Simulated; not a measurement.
# P2ZrH2O6, a composed functional: a self-consistent calculation at fixed positions

Program: an electronic-structure code (development build), plane waves with its own PAW datasets. The cell matches entry 1529538 of the Crystallography Open Database, at 0.983 times its volume per atom.

## Input

Lengths are in Å, energies in eV and positions fractional. Keys for the starting density, mixing and convergence are left out.

```yaml
crystal:
  lattice:
    - [5.38696891, 0.0, 0.0]
    - [-2.69348446, 4.66525627, 0.0]
    - [0.0, 0.0, 5.5470468]
  atoms:
    - { symbol: P, position: [0.3333, 0.6667, 0.298] }
    - { symbol: P, position: [0.6667, 0.3333, 0.702] }
    - { symbol: Zr, position: [0.0, 0.0, 0.0] }
    - { symbol: H, position: [0.3333, 0.6667, 0.554] }
    - { symbol: H, position: [0.6667, 0.3333, 0.446] }
    - { symbol: O, position: [0.18, 0.82, 0.214] }
    - { symbol: O, position: [0.18, 0.36, 0.214] }
    - { symbol: O, position: [0.64, 0.82, 0.214] }
    - { symbol: O, position: [0.82, 0.18, 0.786] }
    - { symbol: O, position: [0.82, 0.64, 0.786] }
    - { symbol: O, position: [0.36, 0.18, 0.786] }
kpoints:
  mp_grid: { grid: [4, 4, 3], shift: [0.0, 0.0, 0.0] }
magnetization:
  spin_polarized: false
scf:
  occupations: { method: fermi_dirac }
  lower_state_search: "off"
hamiltonian:
  pseudopotentials: { kind: paw }
  xc: { exchange: { b88: 0.78, rpw86: 0.22 }, correlation: lda }
basis:
  ecutwfc: 420
```

## Result

- Free energy: -9308.2078 eV per cell, -846.2007 eV per atom (its zero depends on the PAW datasets)
- Energy extrapolated to zero smearing: -9308.2078 eV per cell
- Valence electrons: 60
- k-points at the start of the run: 17
- Spin: not polarised

Electrons near each atom are the smooth valence density's integral over a sphere (radii in Å: P 1.39, Zr 1.40, H 0.66, O 0.95). The spheres may overlap, only waves up to 11 Å⁻¹ are summed, and the values aren't ionic charges.

| Atom | Electrons |
|---|---|
| P 1 | 9.15 |
| P 2 | 9.15 |
| Zr 3 | 10.33 |
| H 4 | 0.78 |
| H 5 | 0.78 |
| O 6 | 6.01 |
| O 7 | 6.01 |
| O 8 | 6.01 |
| O 9 | 6.01 |
| O 10 | 6.01 |
| O 11 | 6.01 |

Long-wave Fourier components of the smooth valence density, as the integral over the cell of the density times exp(-iG·r), in electrons:

| h k l | d, Å | Re | Im |
|---|---|---|---|
| 0 0 1 | 5.547 | 12.9 | 0.00 |
| 1 0 0 | 4.665 | 6.90 | 0.00 |
| 0 1 0 | 4.665 | 6.90 | 0.00 |
| 1 -1 0 | 4.665 | 6.89 | 0.00 |
| 0 1 1 | 3.570 | 21.8 | 0.00 |
| 0 1 -1 | 3.570 | -4.47 | 0.00 |
| 1 0 1 | 3.570 | -4.47 | 0.00 |
| 1 0 -1 | 3.570 | 21.8 | 0.00 |
| 1 -1 1 | 3.570 | 21.8 | 0.00 |
| 1 -1 -1 | 3.570 | -4.47 | 0.00 |
| 0 0 2 | 2.773 | -18.8 | 0.00 |
| 1 1 0 | 2.693 | 0.83 | 0.00 |
| 1 -2 0 | 2.693 | 0.83 | 0.00 |
| 2 -1 0 | 2.693 | 0.83 | 0.00 |

This state isn't known to be the ground state.
